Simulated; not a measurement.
# BaAg2S2, r2SCAN0: a self-consistent calculation at fixed positions

Program: an electronic-structure code (development build), plane waves with its own PAW datasets. The cell is strained, with displaced atoms. It was generated, and needn't be a real material.

## Input

Lengths are in Å, energies in eV and positions fractional. Keys for the starting density, mixing and convergence are left out.

```yaml
crystal:
  lattice:
    - [4.420962, -0.011715, -0.023252]
    - [-2.220626, 3.872919, 0.018324]
    - [-0.038139, 0.012686, 7.331844]
  atoms:
    - { symbol: Ba, position: [0.868148, 0.984623, 0.008646] }
    - { symbol: Ag, position: [0.326965, 0.636908, 0.597524] }
    - { symbol: Ag, position: [0.695599, 0.427137, 0.30946] }
    - { symbol: S, position: [0.342732, 0.711162, 0.225551] }
    - { symbol: S, position: [0.695584, 0.357563, 0.728287] }
kpoints:
  mp_grid: { grid: [3, 3, 2], shift: [0, 0, 0] }
magnetization:
  spin_polarized: false
scf:
  occupations: { method: fermi_dirac }
hamiltonian:
  pseudopotentials: { kind: paw }
  xc: r2scan0
basis:
  ecutwfc: 500
```

## Result

The hybrid ran on the mesh above. Its free energy and density were then corrected to a 5×5×3 mesh, by adding the change that an r2SCAN run showed between the two meshes.

- Free energy: -22986.8699 eV per cell, -4597.3740 eV per atom (its zero depends on the PAW datasets)
- Valence electrons: 60
- k-points at the start of the run: 10
- Spin: not polarised

Electrons near each atom are the smooth valence density's integral over a sphere (radii in Å: Ba 1.40, Ag 1.40, S 1.32). The spheres may overlap, only waves up to 11 Å⁻¹ are summed, and the values aren't ionic charges.

| Atom | Electrons |
|---|---|
| Ba 1 | 7.46 |
| Ag 2 | 17.95 |
| Ag 3 | 18.03 |
| S 4 | 5.48 |
| S 5 | 5.29 |

Long-wave Fourier components of the smooth valence density, as the integral over the cell of the density times exp(-iG·r), in electrons:

| h k l | d, Å | Re | Im |
|---|---|---|---|
| 0 0 1 | 7.332 | -12.7 | -6.56 |
| 0 1 0 | 3.867 | -21.1 | 5.86 |
| 1 -1 0 | 3.847 | -7.90 | 1.97 |
| 1 0 0 | 3.829 | -11.6 | 4.90 |
| 0 0 2 | 3.666 | -7.85 | -6.38 |
| 0 1 1 | 3.425 | 10.3 | -0.22 |
| 1 -1 -1 | 3.421 | 22.6 | -0.80 |
| 0 1 -1 | 3.416 | 22.2 | -9.95 |
| 1 0 -1 | 3.405 | -3.94 | 6.38 |
| 1 -1 1 | 3.391 | -7.10 | -3.08 |
| 1 0 1 | 3.384 | 23.1 | 8.68 |
| 1 -1 -2 | 2.668 | -14.3 | 10.5 |
| 0 1 2 | 2.665 | 21.5 | 6.84 |
| 1 0 -2 | 2.658 | 21.5 | -12.6 |

This state isn't known to be the ground state.
